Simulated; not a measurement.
# Au2Rb2I6, PBE with spin-orbit coupling: a self-consistent calculation at fixed positions

Program: an electronic-structure code (development build), plane waves with its own PAW datasets. The cell is strained, with displaced atoms. It was generated, and needn't be a real material.

## Input

Lengths are in Å, energies in eV and positions fractional. Keys for the starting density, mixing and convergence are left out.

```yaml
crystal:
  lattice:
    - [3.62132, 3.980379, 5.930029]
    - [3.519823, -3.981451, 5.988733]
    - [8.871786, 0.111645, 0.210172]
  atoms:
    - { symbol: Au, position: [0.008103, 0.988507, 0.024971] }
    - { symbol: Au, position: [0.488476, 0.514857, 0.470951] }
    - { symbol: Rb, position: [0.735192, 0.725276, 0.763779] }
    - { symbol: Rb, position: [0.250512, 0.294241, 0.248374] }
    - { symbol: I, position: [0.26729, 0.793382, 0.183919] }
    - { symbol: I, position: [0.18431, 0.745111, 0.807733] }
    - { symbol: I, position: [0.748629, 0.179749, 0.828278] }
    - { symbol: I, position: [0.795128, 0.268357, 0.196591] }
    - { symbol: I, position: [0.6874, 0.716559, 0.370825] }
    - { symbol: I, position: [0.271726, 0.284684, 0.670129] }
kpoints:
  mp_grid: { grid: [3, 3, 3], shift: [0.5, 0.5, 0.0] }
magnetization:
  noncollinear: true
  spin_orbit: true
scf:
  occupations: { method: fermi_dirac }
hamiltonian:
  pseudopotentials: { kind: paw_fr }
  xc: pbe
basis:
  ecutwfc: 420
```

## Result

- Free energy: -78011.2247 eV per cell, -7801.1225 eV per atom (its zero depends on the PAW datasets)
- Energy extrapolated to zero smearing: -78011.2151 eV per cell
- Valence electrons: 158
- k-points at the start of the run: 14
- Spin: spinor wavefunctions, with every site's spin moment under 0.01 μB

Electrons near each atom are the smooth valence density's integral over a sphere (radii in Å: Au 1.40, Rb 1.40, I 1.40). The spheres may overlap, only waves up to 11 Å⁻¹ are summed, and the values aren't ionic charges.

| Atom | Electrons |
|---|---|
| Au 1 | 17.91 |
| Au 2 | 17.91 |
| Rb 3 | 7.43 |
| Rb 4 | 7.43 |
| I 5 | 15.17 |
| I 6 | 15.07 |
| I 7 | 15.08 |
| I 8 | 15.10 |
| I 9 | 15.21 |
| I 10 | 15.12 |

Long-wave Fourier components of the smooth valence density, as the integral over the cell of the density times exp(-iG·r), in electrons:

| h k l | d, Å | Re | Im |
|---|---|---|---|
| 0 0 1 | 7.500 | 6.81 | -4.17 |
| 1 1 1 | 6.665 | 6.71 | -5.20 |
| 0 1 0 | 6.638 | -1.30 | 3.98 |
| 1 0 0 | 6.541 | -0.09 | -2.37 |
| 1 0 1 | 5.973 | 48.0 | 4.56 |
| 1 1 0 | 5.873 | 47.1 | -1.47 |
| 0 1 1 | 5.838 | 46.6 | 0.82 |
| 1 1 2 | 4.403 | 10.2 | -1.68 |
| 0 1 -1 | 4.402 | 29.0 | -5.95 |
| 1 0 -1 | 4.293 | 28.0 | -4.97 |
| 1 2 1 | 4.003 | 12.3 | 1.81 |
| 2 1 1 | 4.002 | 11.6 | 0.46 |
| 1 -1 0 | 3.980 | 16.1 | 5.64 |
| 1 0 2 | 3.828 | -30.1 | -5.66 |

This state isn't known to be the ground state.
